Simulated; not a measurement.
# GaPtYb, PBE: a self-consistent calculation at fixed positions

Program: an electronic-structure code (development build), plane waves with its own PAW datasets. The cell is a known structure type with other elements put in, at an estimated volume. It was generated, and needn't be a real material.

## Input

Lengths are in Å, energies in eV and positions fractional. Keys for the starting density, mixing and convergence are left out.

```yaml
crystal:
  lattice:
    - [0.0, 2.999434, 2.999434]
    - [2.999434, 0.0, 2.999434]
    - [2.999434, 2.999434, 0.0]
  atoms:
    - { symbol: Ga, position: [0.0, 0.0, 0.0] }
    - { symbol: Pt, position: [0.25, 0.25, 0.25] }
    - { symbol: Yb, position: [0.5, 0.5, 0.5] }
kpoints:
  mp_grid: { grid: [5, 5, 5], shift: [0.0, 0.0, 0.0] }
magnetization:
  spin_polarized: false
scf:
  occupations: { method: fermi_dirac }
  lower_state_search: "off"
hamiltonian:
  pseudopotentials: { kind: paw }
  xc: pbe
basis:
  ecutwfc: 420
```

## Result

- Free energy: -30102.3364 eV per cell, -10034.1121 eV per atom (its zero depends on the PAW datasets)
- Energy extrapolated to zero smearing: -30102.2831 eV per cell
- Valence electrons: 55
- k-points at the start of the run: 10
- Spin: not polarised

Electrons near each atom are the smooth valence density's integral over a sphere (radii in Å: Ga 1.40, Pt 1.40, Yb 1.40). The spheres may overlap, only waves up to 11 Å⁻¹ are summed, and the values aren't ionic charges.

| Atom | Electrons |
|---|---|
| Ga 1 | 12.37 |
| Pt 2 | 17.50 |
| Yb 3 | 22.54 |

Long-wave Fourier components of the smooth valence density, as the integral over the cell of the density times exp(-iG·r), in electrons:

| h k l | d, Å | Re | Im |
|---|---|---|---|
| 0 1 0 | 3.463 | -8.03 | -12.3 |
| 1 0 0 | 3.463 | -8.03 | -12.3 |
| 0 0 1 | 3.463 | -8.03 | -12.3 |
| 1 1 1 | 3.463 | -8.03 | 12.3 |
| 0 1 1 | 2.999 | 14.6 | 0.00 |
| 1 0 1 | 2.999 | 14.6 | 0.00 |
| 1 1 0 | 2.999 | 14.6 | 0.00 |
| 1 -1 0 | 2.121 | 26.8 | 0.00 |
| 0 1 -1 | 2.121 | 26.8 | 0.00 |
| 1 0 -1 | 2.121 | 26.8 | 0.00 |
| 1 2 1 | 2.121 | 26.8 | 0.00 |
| 2 1 1 | 2.121 | 26.8 | 0.00 |
| 1 1 2 | 2.121 | 26.8 | 0.00 |
| 0 2 1 | 1.809 | -4.16 | 5.17 |

This state isn't known to be the ground state.
